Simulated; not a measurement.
# La4CuLiO8, r2SCAN: a self-consistent calculation at fixed positions

Program: an electronic-structure code (development build), plane waves with its own PAW datasets. The cell matches entry 1000268 of the Crystallography Open Database, at 1.039 times its volume per atom.

## Input

Lengths are in Å, energies in eV and positions fractional. Keys for the starting density, mixing and convergence are left out.

```yaml
crystal:
  lattice:
    - [-5.319343, 0.0, 0.0]
    - [0.0, -5.318634, 0.0]
    - [0.0, 2.659317, 6.661663]
  atoms:
    - { symbol: La, position: [0.0, 0.3622, 0.7244] }
    - { symbol: La, position: [0.0, 0.6378, 0.2756] }
    - { symbol: La, position: [0.5, 0.8622, 0.7244] }
    - { symbol: La, position: [0.5, 0.1378, 0.2756] }
    - { symbol: Cu, position: [0.0, 0.0, 0.0] }
    - { symbol: Li, position: [0.5, 0.5, 0.0] }
    - { symbol: O, position: [0.752, 0.767, 0.0] }
    - { symbol: O, position: [0.248, 0.233, 0.0] }
    - { symbol: O, position: [0.752, 0.233, 0.0] }
    - { symbol: O, position: [0.248, 0.767, 0.0] }
    - { symbol: O, position: [0.0, 0.1808, 0.3616] }
    - { symbol: O, position: [0.0, 0.8192, 0.6384] }
    - { symbol: O, position: [0.5, 0.6808, 0.3616] }
    - { symbol: O, position: [0.5, 0.3192, 0.6384] }
kpoints:
  mp_grid: { grid: [4, 4, 3], shift: [0.0, 0.5, 0.5] }
magnetization:
  spin_polarized: false
scf:
  occupations: { method: methfessel_paxton, width: 0.0316 }
  lower_state_search: "off"
hamiltonian:
  pseudopotentials: { kind: paw }
  xc: r2scan
basis:
  ecutwfc: 500
```

## Result

- Free energy: -36465.1533 eV per cell, -2604.6538 eV per atom (its zero depends on the PAW datasets)
- Energy extrapolated to zero smearing: -36465.1533 eV per cell
- Valence electrons: 114
- k-points at the start of the run: 18
- Spin: not polarised

Electrons near each atom are the smooth valence density's integral over a sphere (radii in Å: La 1.40, Cu 1.40, Li 1.40, O 0.95). The spheres may overlap, only waves up to 11 Å⁻¹ are summed, and the values aren't ionic charges.

| Atom | Electrons |
|---|---|
| La 1 | 8.15 |
| La 2 | 8.15 |
| La 3 | 8.15 |
| La 4 | 8.15 |
| Cu 5 | 20.25 |
| Li 6 | 3.83 |
| O 7 | 5.74 |
| O 8 | 5.74 |
| O 9 | 5.74 |
| O 10 | 5.74 |
| O 11 | 5.65 |
| O 12 | 5.65 |
| O 13 | 5.65 |
| O 14 | 5.65 |

Long-wave Fourier components of the smooth valence density, as the integral over the cell of the density times exp(-iG·r), in electrons:

| h k l | d, Å | Re | Im |
|---|---|---|---|
| 0 0 1 | 6.662 | 22.9 | 0.00 |
| 1 0 0 | 5.319 | 14.9 | 0.00 |
| 0 1 0 | 4.940 | 16.8 | 0.00 |
| 0 1 -1 | 4.940 | 16.8 | 0.00 |
| 1 0 1 | 4.157 | 14.2 | 0.00 |
| 1 0 -1 | 4.157 | 14.2 | 0.00 |
| 1 1 0 | 3.620 | 12.4 | 0.00 |
| 1 1 -1 | 3.620 | 12.4 | 0.00 |
| 1 -1 0 | 3.620 | 12.4 | 0.00 |
| 1 -1 1 | 3.620 | 12.4 | 0.00 |
| 0 1 1 | 3.409 | 15.2 | 0.00 |
| 0 1 -2 | 3.409 | 15.2 | 0.00 |
| 0 0 2 | 3.331 | 15.2 | 0.00 |
| 1 1 1 | 2.870 | 11.5 | 0.00 |

This state isn't known to be the ground state.
